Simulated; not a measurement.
# F6I2Sn4, a composed functional: a self-consistent calculation at fixed positions

Program: an electronic-structure code (development build), plane waves with its own PAW datasets. The cell matches entry 2106885 of the Crystallography Open Database, at 1.036 times its volume per atom.

## Input

Lengths are in Å, energies in eV and positions fractional. Keys for the starting density, mixing and convergence are left out.

```yaml
crystal:
  lattice:
    - [0.0, 4.422306, 0.0]
    - [6.830242, -2.211153, 0.0]
    - [0.0, 0.0, -9.449631]
  atoms:
    - { symbol: F, position: [0.2085, 0.417, 0.462] }
    - { symbol: F, position: [0.7915, 0.583, 0.962] }
    - { symbol: F, position: [0.2085, 0.417, 0.038] }
    - { symbol: F, position: [0.7915, 0.583, 0.538] }
    - { symbol: I, position: [0.0167, 0.0334, 0.75] }
    - { symbol: I, position: [0.9833, 0.9666, 0.25] }
    - { symbol: F, position: [0.2887, 0.5774, 0.75] }
    - { symbol: F, position: [0.7113, 0.4226, 0.25] }
    - { symbol: Sn, position: [0.362, 0.724, 0.5641] }
    - { symbol: Sn, position: [0.638, 0.276, 0.0641] }
    - { symbol: Sn, position: [0.362, 0.724, 0.9359] }
    - { symbol: Sn, position: [0.638, 0.276, 0.4359] }
kpoints:
  mp_grid: { grid: [4, 3, 2], shift: [0.5, 0.0, 0.5] }
magnetization:
  spin_polarized: false
scf:
  occupations: { method: cold, width: 0.1465 }
  lower_state_search: "off"
hamiltonian:
  pseudopotentials: { kind: paw }
  xc: { exchange: { pbe: 0.67, rpbe: 0.33 }, correlation: lda }
basis:
  ecutwfc: 420
```

## Result

- Free energy: -44405.4757 eV per cell, -3700.4563 eV per atom (its zero depends on the PAW datasets)
- Energy extrapolated to zero smearing: -44405.4757 eV per cell
- Valence electrons: 132
- k-points at the start of the run: 6
- Spin: not polarised

Electrons near each atom are the smooth valence density's integral over a sphere (radii in Å: F 0.96, I 1.40, Sn 1.40). The spheres may overlap, only waves up to 11 Å⁻¹ are summed, and the values aren't ionic charges.

| Atom | Electrons |
|---|---|
| F 1 | 6.71 |
| F 2 | 6.71 |
| F 3 | 6.71 |
| F 4 | 6.71 |
| I 5 | 15.14 |
| I 6 | 15.14 |
| F 7 | 6.79 |
| F 8 | 6.79 |
| Sn 9 | 12.06 |
| Sn 10 | 12.06 |
| Sn 11 | 12.06 |
| Sn 12 | 12.06 |

Long-wave Fourier components of the smooth valence density, as the integral over the cell of the density times exp(-iG·r), in electrons:

| h k l | d, Å | Re | Im |
|---|---|---|---|
| 0 1 0 | 6.830 | -13.1 | 0.00 |
| 0 1 1 | 5.536 | -20.7 | 0.00 |
| 0 1 -1 | 5.536 | 20.7 | 0.00 |
| 0 0 2 | 4.725 | 12.6 | 0.00 |
| 1 0 0 | 4.207 | 2.78 | 0.00 |
| 1 -1 0 | 4.207 | 2.78 | 0.00 |
| 0 1 2 | 3.886 | -36.2 | 0.00 |
| 0 1 -2 | 3.886 | -36.2 | 0.00 |
| 1 0 1 | 3.844 | 20.1 | 0.00 |
| 1 0 -1 | 3.844 | -20.1 | 0.00 |
| 1 -1 1 | 3.844 | -20.1 | 0.00 |
| 1 -1 -1 | 3.844 | 20.1 | 0.00 |
| 0 2 0 | 3.415 | 5.11 | 0.00 |
| 0 2 1 | 3.212 | 26.8 | 0.00 |

This state isn't known to be the ground state.
